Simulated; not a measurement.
# N4Nb4Cr4, a composed functional: a self-consistent calculation at fixed positions

Program: an electronic-structure code (development build), plane waves with its own PAW datasets. The cell is a slab in vacuum. It was generated, and needn't be a real material.

## Input

Lengths are in Å, energies in eV and positions fractional. Keys for the starting density, mixing and convergence are left out.

```yaml
crystal:
  lattice:
    - [2.946317, 0.0, 0.0]
    - [0.065366, 7.158727, 0.0]
    - [0.0, 0.0, 17.378425]
  atoms:
    - { symbol: "N", position: [0.453201, 0.339941, 0.13043] }
    - { symbol: "N", position: [0.46506, 0.346513, 0.313109] }
    - { symbol: "N", position: [0.0011, 0.670313, 0.03364] }
    - { symbol: "N", position: [0.990552, 0.636621, 0.210638] }
    - { symbol: Nb, position: [0.425575, 0.655214, 0.136868] }
    - { symbol: Nb, position: [0.474694, 0.657368, 0.313039] }
    - { symbol: Nb, position: [0.996385, 0.342788, 0.036403] }
    - { symbol: Nb, position: [0.922305, 0.31514, 0.220241] }
    - { symbol: Cr, position: [0.432612, 0.100785, 0.138442] }
    - { symbol: Cr, position: [0.471802, 0.086395, 0.299106] }
    - { symbol: Cr, position: [0.03208, 0.911635, 0.046898] }
    - { symbol: Cr, position: [0.995797, 0.907599, 0.226461] }
kpoints:
  mp_grid: { grid: [6, 3, 1], shift: [0.0, 0.0, 0.0] }
magnetization:
  spin_polarized: false
scf:
  occupations: { method: gaussian, width: 0.1257 }
  lower_state_search: "off"
hamiltonian:
  pseudopotentials: { kind: paw }
  xc: { exchange: r2scan, correlation: pbe }
basis:
  ecutwfc: 500
```

## Result

- Free energy: -33317.9774 eV per cell, -2776.4981 eV per atom (its zero depends on the PAW datasets)
- Energy extrapolated to zero smearing: -33317.9324 eV per cell
- Valence electrons: 128
- k-points at the start of the run: 10
- Spin: not polarised

Electrons near each atom are the smooth valence density's integral over a sphere (radii in Å: N 1.02, Nb 1.40, Cr 1.40). The spheres may overlap, only waves up to 11 Å⁻¹ are summed, and the values aren't ionic charges.

| Atom | Electrons |
|---|---|
| N 1 | 5.32 |
| N 2 | 4.95 |
| N 3 | 4.93 |
| N 4 | 5.33 |
| Nb 5 | 12.06 |
| Nb 6 | 11.24 |
| Nb 7 | 11.29 |
| Nb 8 | 11.90 |
| Cr 9 | 14.51 |
| Cr 10 | 13.94 |
| Cr 11 | 13.82 |
| Cr 12 | 14.13 |

Long-wave Fourier components of the smooth valence density, as the integral over the cell of the density times exp(-iG·r), in electrons:

| h k l | d, Å | Re | Im |
|---|---|---|---|
| 0 0 1 | 17.378 | 45.6 | -92.0 |
| 0 0 2 | 8.689 | -28.8 | -35.1 |
| 0 1 0 | 7.159 | 9.51 | -1.58 |
| 0 1 1 | 6.619 | 1.29 | -8.49 |
| 0 1 -1 | 6.619 | 5.18 | 8.08 |
| 0 0 3 | 5.793 | 6.41 | 2.89 |
| 0 1 2 | 5.525 | -6.19 | -1.45 |
| 0 1 -2 | 5.525 | -4.40 | 6.45 |
| 0 1 3 | 4.503 | 0.55 | 5.03 |
| 0 1 -3 | 4.503 | -2.31 | -1.28 |
| 0 0 4 | 4.345 | 11.3 | -22.1 |
| 0 1 4 | 3.714 | 5.27 | -1.32 |
| 0 1 -4 | 3.714 | 3.81 | 5.10 |
| 0 2 0 | 3.579 | -3.68 | -1.83 |

This state isn't known to be the ground state. Spin polarisation was switched off, and a magnetic state may lie much lower.
